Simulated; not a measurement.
# PrAg2Si2, PBE: a self-consistent calculation at fixed positions

Program: an electronic-structure code (development build), plane waves with its own PAW datasets. The cell matches entry 1509706 of the Crystallography Open Database, at 1.015 times its volume per atom.

## Input

Lengths are in Å, energies in eV and positions fractional. Keys for the starting density, mixing and convergence are left out.

```yaml
crystal:
  lattice:
    - [0.0, 4.256469, 0.0]
    - [4.256469, 0.0, 0.0]
    - [2.128235, 2.128235, -5.367071]
  atoms:
    - { symbol: Pr, position: [0.0, 0.0, 0.0] }
    - { symbol: Ag, position: [0.75, 0.25, 0.5] }
    - { symbol: Ag, position: [0.25, 0.75, 0.5] }
    - { symbol: Si, position: [0.378, 0.378, 0.244] }
    - { symbol: Si, position: [0.622, 0.622, 0.756] }
kpoints:
  mp_grid: { grid: [5, 5, 4], shift: [0.5, 0.5, 0.5] }
magnetization:
  spin_polarized: false
scf:
  occupations: { method: fermi_dirac }
  lower_state_search: "off"
hamiltonian:
  pseudopotentials: { kind: paw }
  xc: pbe
basis:
  ecutwfc: 420
```

## Result

- Free energy: -23388.5892 eV per cell, -4677.7178 eV per atom (its zero depends on the PAW datasets)
- Energy extrapolated to zero smearing: -23388.3485 eV per cell
- Valence electrons: 59
- k-points at the start of the run: 30
- Spin: not polarised

Electrons near each atom are the smooth valence density's integral over a sphere (radii in Å: Pr 1.40, Ag 1.40, Si 1.40). The spheres may overlap, only waves up to 11 Å⁻¹ are summed, and the values aren't ionic charges.

| Atom | Electrons |
|---|---|
| Pr 1 | 10.36 |
| Ag 2 | 18.32 |
| Ag 3 | 18.32 |
| Si 4 | 3.42 |
| Si 5 | 3.42 |

Long-wave Fourier components of the smooth valence density, as its integral over the cell times exp(-iG·r), in electrons:

| h k l | d, Å | Re | Im |
|---|---|---|---|
| 0 0 1 | 5.367 | -23.2 | 0.00 |
| 0 1 0 | 3.957 | 4.88 | 0.00 |
| 0 1 1 | 3.957 | 4.88 | 0.00 |
| 1 0 0 | 3.957 | 4.88 | 0.00 |
| 1 0 1 | 3.957 | 4.88 | 0.00 |
| 1 1 1 | 3.010 | -17.6 | 0.00 |
| 1 -1 0 | 3.010 | -17.6 | 0.00 |
| 0 1 2 | 2.739 | 5.89 | 0.00 |
| 1 0 2 | 2.739 | 5.89 | 0.00 |
| 0 1 -1 | 2.739 | 5.89 | 0.00 |
| 1 0 -1 | 2.739 | 5.89 | 0.00 |
| 0 0 2 | 2.683 | 26.2 | 0.00 |
| 1 1 0 | 2.625 | 27.1 | 0.00 |
| 1 1 2 | 2.625 | 27.1 | 0.00 |

This state isn't known to be the ground state.
